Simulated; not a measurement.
# In4Eu2Se4, PBE +U: a self-consistent calculation at fixed positions

Program: an electronic-structure code (development build), plane waves with its own PAW datasets. The cell is a known structure type with other elements put in, at an estimated volume. It was generated, and needn't be a real material.

## Input

Lengths are in Å, energies in eV and positions fractional. Keys for the starting density, mixing and convergence are left out.

```yaml
crystal:
  lattice:
    - [2.1453139, 3.71578995, 0.0]
    - [-2.1453139, 3.71578995, 0.0]
    - [0.0, 0.0, 18.40350305]
  atoms:
    - { symbol: In, position: [0.33333, 0.33334, 0.1736] }
    - { symbol: In, position: [0.66667, 0.66666, 0.6736] }
    - { symbol: In, position: [0.33333, 0.33334, 0.3264] }
    - { symbol: In, position: [0.66667, 0.66666, 0.8264] }
    - { symbol: Eu, position: [0.0, 0.0, 0.0], spin: 7.0 }
    - { symbol: Eu, position: [0.0, 0.0, 0.5], spin: 7.0 }
    - { symbol: Se, position: [0.33333, 0.33334, 0.60916] }
    - { symbol: Se, position: [0.66667, 0.66666, 0.10916] }
    - { symbol: Se, position: [0.33333, 0.33334, 0.89084] }
    - { symbol: Se, position: [0.66667, 0.66666, 0.39084] }
kpoints:
  mp_grid: { grid: [5, 5, 1], shift: [0.0, 0.0, 0.5] }
magnetization:
  spin_polarized: true
scf:
  occupations: { method: fermi_dirac }
hamiltonian:
  pseudopotentials: { kind: paw }
  xc: pbe
  hubbard:
    projectors: all-electron-ortho-atomic
    sites: [{ species: Eu, l: f, u_eff: 6.2 }]
total_charge: -1
basis:
  ecutwfc: 420
```

## Result

- Free energy: -61796.9176 eV per cell, -6179.6918 eV per atom (its zero depends on the PAW datasets)
- Energy extrapolated to zero smearing: -61796.8271 eV per cell
- Valence electrons: 151
- k-points at the start of the run: 5
- Spin: collinear
- Total spin moment of the cell: about 14.5 μB

Electrons near each atom are the smooth valence density's integral over a sphere (radii in Å: In 1.40, Eu 1.40, Se 1.40). The spheres may overlap, only waves up to 11 Å⁻¹ are summed, and the values aren't ionic charges. The spin moments are the program's own, from other spheres that don't overlap.

| Atom | Electrons | Spin moment, μB |
|---|---|---|
| In 1 | 11.54 | 0.01 |
| In 2 | 11.54 | 0.01 |
| In 3 | 11.54 | 0.01 |
| In 4 | 11.54 | 0.01 |
| Eu 5 | 14.89 | 6.99 |
| Eu 6 | 14.89 | 6.99 |
| Se 7 | 15.11 | -0.02 |
| Se 8 | 15.11 | -0.02 |
| Se 9 | 15.11 | -0.02 |
| Se 10 | 15.11 | -0.02 |

Long-wave Fourier components of the smooth valence density, as its integral over the cell times exp(-iG·r), in electrons:

| h k l | d, Å | Re | Im |
|---|---|---|---|
| 0 0 2 | 9.202 | 15.8 | 0.00 |
| 0 0 4 | 4.601 | -37.3 | 0.00 |
| 1 0 0 | 3.716 | -19.5 | 0.00 |
| 0 1 0 | 3.716 | -19.5 | 0.00 |
| 1 1 0 | 3.716 | -19.5 | 0.00 |
| 1 0 1 | 3.642 | -0.27 | 0.00 |
| 1 0 -1 | 3.642 | 0.27 | 0.00 |
| 0 1 1 | 3.642 | -0.27 | 0.00 |
| 0 1 -1 | 3.642 | 0.27 | 0.00 |
| 1 1 1 | 3.642 | 0.27 | 0.00 |
| 1 1 -1 | 3.642 | -0.27 | 0.00 |
| 1 0 2 | 3.446 | 26.9 | 0.00 |
| 1 0 -2 | 3.446 | 26.9 | 0.00 |
| 0 1 2 | 3.446 | 26.9 | 0.00 |

This state isn't known to be the ground state.
